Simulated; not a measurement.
# LaPb3, a composed functional: a self-consistent calculation at fixed positions

Program: an electronic-structure code (development build), plane waves with its own PAW datasets. The cell matches entry 1539054 of the Crystallography Open Database, at 0.996 times its volume per atom.

## Input

Lengths are in Å, energies in eV and positions fractional. Keys for the starting density, mixing and convergence are left out.

```yaml
crystal:
  lattice:
    - [4.896062, 0.0, 0.0]
    - [0.0, 4.896062, 0.0]
    - [0.0, 0.0, 4.896062]
  atoms:
    - { symbol: La, position: [0.0, 0.0, 0.0] }
    - { symbol: Pb, position: [0.0, 0.5, 0.5] }
    - { symbol: Pb, position: [0.5, 0.0, 0.5] }
    - { symbol: Pb, position: [0.5, 0.5, 0.0] }
kpoints:
  mp_grid: { grid: [4, 4, 4], shift: [0.0, 0.0, 0.0] }
magnetization:
  spin_polarized: false
scf:
  occupations: { method: fermi_dirac }
  lower_state_search: "off"
hamiltonian:
  pseudopotentials: { kind: paw }
  xc: { exchange: r2scan, correlation: pbe }
basis:
  ecutwfc: 500
```

## Result

- Free energy: -42023.1790 eV per cell, -10505.7947 eV per atom (its zero depends on the PAW datasets)
- Energy extrapolated to zero smearing: -42023.1252 eV per cell
- Valence electrons: 53
- k-points at the start of the run: 10
- Spin: not polarised

Electrons near each atom are the smooth valence density's integral over a sphere (radii in Å: La 1.40, Pb 1.40). The spheres may overlap, only waves up to 11 Å⁻¹ are summed, and the values aren't ionic charges.

| Atom | Electrons |
|---|---|
| La 1 | 8.20 |
| Pb 2 | 12.06 |
| Pb 3 | 12.06 |
| Pb 4 | 12.06 |

Long-wave Fourier components of the smooth valence density, as its integral over the cell times exp(-iG·r), in electrons:

| h k l | d, Å | Re | Im |
|---|---|---|---|
| 0 0 1 | 4.896 | -3.62 | 0.00 |
| 0 1 0 | 4.896 | -3.62 | 0.00 |
| 1 0 0 | 4.896 | -3.62 | 0.00 |
| 0 1 1 | 3.462 | -3.75 | 0.00 |
| 0 1 -1 | 3.462 | -3.75 | 0.00 |
| 1 0 1 | 3.462 | -3.75 | 0.00 |
| 1 0 -1 | 3.462 | -3.75 | 0.00 |
| 1 1 0 | 3.462 | -3.75 | 0.00 |
| 1 -1 0 | 3.462 | -3.75 | 0.00 |
| 1 1 1 | 2.827 | 24.5 | 0.00 |
| 1 1 -1 | 2.827 | 24.5 | 0.00 |
| 1 -1 1 | 2.827 | 24.5 | 0.00 |
| 1 -1 -1 | 2.827 | 24.5 | 0.00 |
| 0 0 2 | 2.448 | 20.1 | 0.00 |

This state isn't known to be the ground state.
